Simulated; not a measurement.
# Zr2S2Cl2, a composed functional: a self-consistent calculation at fixed positions

Program: an electronic-structure code (development build), plane waves with its own PAW datasets. The cell is a known structure type with other elements put in, at an estimated volume. It was generated, and needn't be a real material.

## Input

Lengths are in Å, energies in eV and positions fractional. Keys for the starting density, mixing and convergence are left out.

```yaml
crystal:
  lattice:
    - [4.095937, 0.0, 0.0]
    - [0.0, 4.095937, 0.0]
    - [0.0, 0.0, 6.885541]
  atoms:
    - { symbol: Zr, position: [0.0, 0.5, 0.18] }
    - { symbol: Zr, position: [0.5, 0.0, 0.82] }
    - { symbol: S, position: [0.0, 0.0, 0.0] }
    - { symbol: S, position: [0.5, 0.5, 0.0] }
    - { symbol: Cl, position: [0.0, 0.5, 0.64] }
    - { symbol: Cl, position: [0.5, 0.0, 0.36] }
kpoints:
  mp_grid: { grid: [5, 5, 3], shift: [0.0, 0.0, 0.5] }
magnetization:
  spin_polarized: false
scf:
  occupations: { method: fermi_dirac }
  lower_state_search: "off"
hamiltonian:
  pseudopotentials: { kind: paw }
  xc: { exchange: { slater: 0.79, b88: 0.21 }, correlation: lda }
basis:
  ecutwfc: 420
```

## Result

- Free energy: -12104.2157 eV per cell, -2017.3693 eV per atom (its zero depends on the PAW datasets)
- Energy extrapolated to zero smearing: -12104.1319 eV per cell
- Valence electrons: 50
- k-points at the start of the run: 12
- Spin: not polarised

Electrons near each atom are the smooth valence density's integral over a sphere (radii in Å: Zr 1.40, S 1.32, Cl 1.28). The spheres may overlap, only waves up to 11 Å⁻¹ are summed, and the values aren't ionic charges.

| Atom | Electrons |
|---|---|
| Zr 1 | 10.35 |
| Zr 2 | 10.35 |
| S 3 | 5.90 |
| S 4 | 5.90 |
| Cl 5 | 6.17 |
| Cl 6 | 6.17 |

Long-wave Fourier components of the smooth valence density, as its integral over the cell times exp(-iG·r), in electrons:

| h k l | d, Å | Re | Im |
|---|---|---|---|
| 0 0 1 | 6.886 | 11.2 | 0.00 |
| 0 1 1 | 3.520 | 0.00 | 6.00 |
| 0 1 -1 | 3.520 | 0.00 | -6.00 |
| 1 0 1 | 3.520 | 0.00 | -6.00 |
| 1 0 -1 | 3.520 | 0.00 | 6.00 |
| 0 0 2 | 3.443 | -3.43 | 0.00 |
| 1 1 0 | 2.896 | -13.0 | 0.00 |
| 1 -1 0 | 2.896 | -13.0 | 0.00 |
| 1 1 1 | 2.670 | 3.61 | 0.00 |
| 1 1 -1 | 2.670 | 3.61 | 0.00 |
| 1 -1 1 | 2.670 | 3.61 | 0.00 |
| 1 -1 -1 | 2.670 | 3.61 | 0.00 |
| 0 1 2 | 2.635 | 0.00 | 13.6 |
| 0 1 -2 | 2.635 | 0.00 | -13.6 |

This state isn't known to be the ground state.
